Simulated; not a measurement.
# Pt2Ni2As2S4, PBE: a self-consistent calculation at fixed positions

Program: an electronic-structure code (development build), plane waves with its own PAW datasets. The cell is a known structure type with other elements put in, at an estimated volume. It was generated, and needn't be a real material.

## Input

Lengths are in Å, energies in eV and positions fractional. Keys for the starting density, mixing and convergence are left out.

```yaml
crystal:
  lattice:
    - [3.766923, 0.0, 0.0]
    - [1.883462, -7.961086, 0.0]
    - [0.0, 0.0, -5.869019]
  atoms:
    - { symbol: Pt, position: [0.233, 0.64, 0.75] }
    - { symbol: Pt, position: [0.873, 0.36, 0.25] }
    - { symbol: Ni, position: [0.506, 0.092, 0.751] }
    - { symbol: Ni, position: [0.598, 0.908, 0.251] }
    - { symbol: As, position: [0.282, 0.54, 0.133] }
    - { symbol: As, position: [0.822, 0.46, 0.633] }
    - { symbol: S, position: [0.466, 0.168, 0.35] }
    - { symbol: S, position: [0.634, 0.832, 0.85] }
    - { symbol: S, position: [0.166, 0.768, 0.35] }
    - { symbol: S, position: [0.934, 0.232, 0.85] }
kpoints:
  mp_grid: { grid: [5, 3, 3], shift: [0.5, 0.0, 0.5] }
magnetization:
  spin_polarized: true
  magnetic_field: -2.18
scf:
  occupations: { method: fermi_dirac }
hamiltonian:
  pseudopotentials: { kind: paw }
  xc: pbe
basis:
  ecutwfc: 420
```

## Result

- Free energy: -50049.4306 eV per cell, -5004.9431 eV per atom (its zero depends on the PAW datasets)
- Energy extrapolated to zero smearing: -50049.3369 eV per cell
- Valence electrons: 126
- k-points at the start of the run: 23
- Spin: collinear
- Total spin moment of the cell: about -1.4 μB

Electrons near each atom are the smooth valence density's integral over a sphere (radii in Å: Pt 1.40, Ni 1.38, As 1.40, S 1.32). The spheres may overlap, only waves up to 11 Å⁻¹ are summed, and the values aren't ionic charges. The spin moments are the program's own, from other spheres that don't overlap.

| Atom | Electrons | Spin moment, μB |
|---|---|---|
| Pt 1 | 17.18 | 0.01 |
| Pt 2 | 17.18 | 0.01 |
| Ni 3 | 17.79 | -0.53 |
| Ni 4 | 17.79 | -0.53 |
| As 5 | 14.42 | 0.00 |
| As 6 | 14.42 | 0.00 |
| S 7 | 5.44 | -0.06 |
| S 8 | 5.44 | -0.06 |
| S 9 | 5.49 | -0.04 |
| S 10 | 5.49 | -0.04 |

Long-wave Fourier components of the smooth valence density, as its integral over the cell times exp(-iG·r), in electrons:

| h k l | d, Å | Re | Im |
|---|---|---|---|
| 0 1 0 | 7.961 | -13.0 | 0.00 |
| 0 1 1 | 4.724 | 0.50 | 3.46 |
| 0 1 -1 | 4.724 | -0.50 | 3.46 |
| 0 2 0 | 3.981 | 16.7 | 0.00 |
| 1 0 0 | 3.666 | -14.8 | 4.94 |
| 1 1 0 | 3.666 | -14.8 | 4.94 |
| 0 2 1 | 3.294 | 38.3 | -4.80 |
| 0 2 -1 | 3.294 | -38.3 | -4.80 |
| 1 0 1 | 3.109 | 4.21 | -12.1 |
| 1 0 -1 | 3.109 | -10.7 | -6.66 |
| 1 1 1 | 3.109 | -4.21 | 12.1 |
| 1 1 -1 | 3.109 | 10.7 | 6.66 |
| 1 2 0 | 3.072 | -46.9 | 16.0 |
| 1 -1 0 | 3.072 | -46.9 | 16.0 |

This state isn't known to be the ground state.
